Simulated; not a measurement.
# LuFe2O4, PBE: a self-consistent calculation at fixed positions

Program: an electronic-structure code (development build), plane waves with its own PAW datasets. The cell is strained, with displaced atoms. It was generated, and needn't be a real material.

## Input

Lengths are in Å, energies in eV and positions fractional. Keys for the starting density, mixing and convergence are left out.

```yaml
crystal:
  lattice:
    - [3.423358, -0.008456, -0.016108]
    - [-1.719002, 2.983315, -0.027916]
    - [-0.034569, -2.08778, 8.438176]
  atoms:
    - { symbol: Lu, position: [0.037538, 0.043861, 0.011827] }
    - { symbol: Fe, position: [0.195533, 0.377367, 0.645036] }
    - { symbol: Fe, position: [0.779397, 0.547143, 0.357214] }
    - { symbol: O, position: [0.148237, 0.264447, 0.379544] }
    - { symbol: O, position: [0.89085, 0.769801, 0.622621] }
    - { symbol: O, position: [0.29259, 0.592616, 0.871182] }
    - { symbol: O, position: [0.707319, 0.427151, 0.127078] }
kpoints:
  mp_grid: { grid: [6, 6, 2], shift: [0.0, 0.5, 0.0] }
magnetization:
  spin_polarized: false
scf:
  occupations: { method: fermi_dirac }
  lower_state_search: "off"
hamiltonian:
  pseudopotentials: { kind: paw }
  xc: pbe
basis:
  ecutwfc: 420
```

## Result

- Free energy: -25964.4485 eV per cell, -3709.2069 eV per atom (its zero depends on the PAW datasets)
- Energy extrapolated to zero smearing: -25964.2872 eV per cell
- Valence electrons: 81
- k-points at the start of the run: 36
- Spin: not polarised

Electrons near each atom are the smooth valence density's integral over a sphere (radii in Å: Lu 1.40, Fe 1.40, O 0.95). The spheres may overlap, only waves up to 11 Å⁻¹ are summed, and the values aren't ionic charges.

| Atom | Electrons |
|---|---|
| Lu 1 | 23.11 |
| Fe 2 | 16.15 |
| Fe 3 | 15.98 |
| O 4 | 5.62 |
| O 5 | 5.64 |
| O 6 | 5.71 |
| O 7 | 5.78 |

Long-wave Fourier components of the smooth valence density, as its integral over the cell times exp(-iG·r), in electrons:

| h k l | d, Å | Re | Im |
|---|---|---|---|
| 0 0 1 | 8.412 | 4.37 | -1.49 |
| 0 0 2 | 4.206 | 13.8 | -2.85 |
| 0 1 -1 | 2.966 | 23.4 | -3.14 |
| 1 -1 0 | 2.953 | 27.2 | -0.55 |
| 1 0 0 | 2.934 | 26.0 | -4.19 |
| 1 -1 1 | 2.898 | -11.6 | 2.29 |
| 1 0 -1 | 2.896 | -11.5 | -4.44 |
| 0 1 0 | 2.883 | -9.93 | -8.67 |
| 0 0 3 | 2.804 | 35.1 | -4.31 |
| 0 1 -2 | 2.719 | 26.8 | 2.14 |
| 1 -1 -1 | 2.687 | 24.6 | 0.25 |
| 1 0 1 | 2.660 | 24.0 | -2.88 |
| 1 0 -2 | 2.577 | 20.5 | 1.00 |
| 1 -1 2 | 2.567 | 20.4 | -5.20 |

This state isn't known to be the ground state.
